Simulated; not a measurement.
# Li4O8Nb2, BLYP: a self-consistent calculation at fixed positions

Program: an electronic-structure code (development build), plane waves with its own PAW datasets. The cell is a known structure type with other elements put in, at an estimated volume. It was generated, and needn't be a real material.

## Input

Lengths are in Å, energies in eV and positions fractional. Keys for the starting density, mixing and convergence are left out.

```yaml
crystal:
  lattice:
    - [4.82611007, 2.94189378, 0.0]
    - [4.82611007, -2.94189378, 0.0]
    - [0.04854287, 0.0, -4.94030317]
  atoms:
    - { symbol: Li, position: [0.188, 0.464, 0.805] }
    - { symbol: Li, position: [0.536, 0.812, 0.695] }
    - { symbol: Li, position: [0.812, 0.536, 0.195] }
    - { symbol: Li, position: [0.464, 0.188, 0.305] }
    - { symbol: O, position: [0.484, 0.236, 0.621] }
    - { symbol: O, position: [0.764, 0.516, 0.879] }
    - { symbol: O, position: [0.516, 0.764, 0.379] }
    - { symbol: O, position: [0.236, 0.484, 0.121] }
    - { symbol: O, position: [0.031, 0.191, 0.437] }
    - { symbol: O, position: [0.809, 0.969, 0.063] }
    - { symbol: O, position: [0.969, 0.809, 0.563] }
    - { symbol: O, position: [0.191, 0.031, 0.937] }
    - { symbol: Nb, position: [0.8298, 0.1702, 0.75] }
    - { symbol: Nb, position: [0.1702, 0.8298, 0.25] }
kpoints:
  mp_grid: { grid: [4, 4, 4], shift: [0.0, 0.0, 0.0] }
magnetization:
  spin_polarized: false
scf:
  occupations: { method: fermi_dirac }
  lower_state_search: "off"
hamiltonian:
  pseudopotentials: { kind: paw }
  xc: blyp
basis:
  ecutwfc: 420
```

## Result

- Free energy: -14514.4808 eV per cell, -1036.7486 eV per atom (its zero depends on the PAW datasets)
- Energy extrapolated to zero smearing: -14514.3155 eV per cell
- Valence electrons: 86
- k-points at the start of the run: 24
- Spin: not polarised

Electrons near each atom are the smooth valence density's integral over a sphere (radii in Å: Li 1.40, O 0.95, Nb 1.40). The spheres may overlap, only waves up to 11 Å⁻¹ are summed, and the values aren't ionic charges.

| Atom | Electrons |
|---|---|
| Li 1 | 4.57 |
| Li 2 | 4.57 |
| Li 3 | 4.57 |
| Li 4 | 4.57 |
| O 5 | 5.74 |
| O 6 | 5.74 |
| O 7 | 5.74 |
| O 8 | 5.74 |
| O 9 | 5.73 |
| O 10 | 5.73 |
| O 11 | 5.73 |
| O 12 | 5.73 |
| Nb 13 | 12.23 |
| Nb 14 | 12.23 |

Long-wave Fourier components of the smooth valence density, as its integral over the cell times exp(-iG·r), in electrons:

| h k l | d, Å | Re | Im |
|---|---|---|---|
| 0 1 0 | 5.024 | 11.2 | 0.00 |
| 1 0 0 | 5.024 | 11.2 | 0.00 |
| 1 1 0 | 4.826 | 13.3 | 0.00 |
| 0 1 1 | 3.531 | 10.1 | 0.00 |
| 1 0 1 | 3.531 | -10.1 | 0.00 |
| 0 1 -1 | 3.514 | -18.2 | 0.00 |
| 1 0 -1 | 3.514 | 18.2 | 0.00 |
| 1 -1 0 | 2.942 | 1.60 | 0.00 |
| 1 2 0 | 2.823 | 14.1 | 0.00 |
| 2 1 0 | 2.823 | 14.1 | 0.00 |
| 1 -1 1 | 2.528 | 0.58 | 0.00 |
| 1 -1 -1 | 2.528 | -0.58 | 0.00 |
| 0 2 0 | 2.512 | -3.70 | 0.00 |
| 2 0 0 | 2.512 | -3.70 | 0.00 |

This state isn't known to be the ground state.
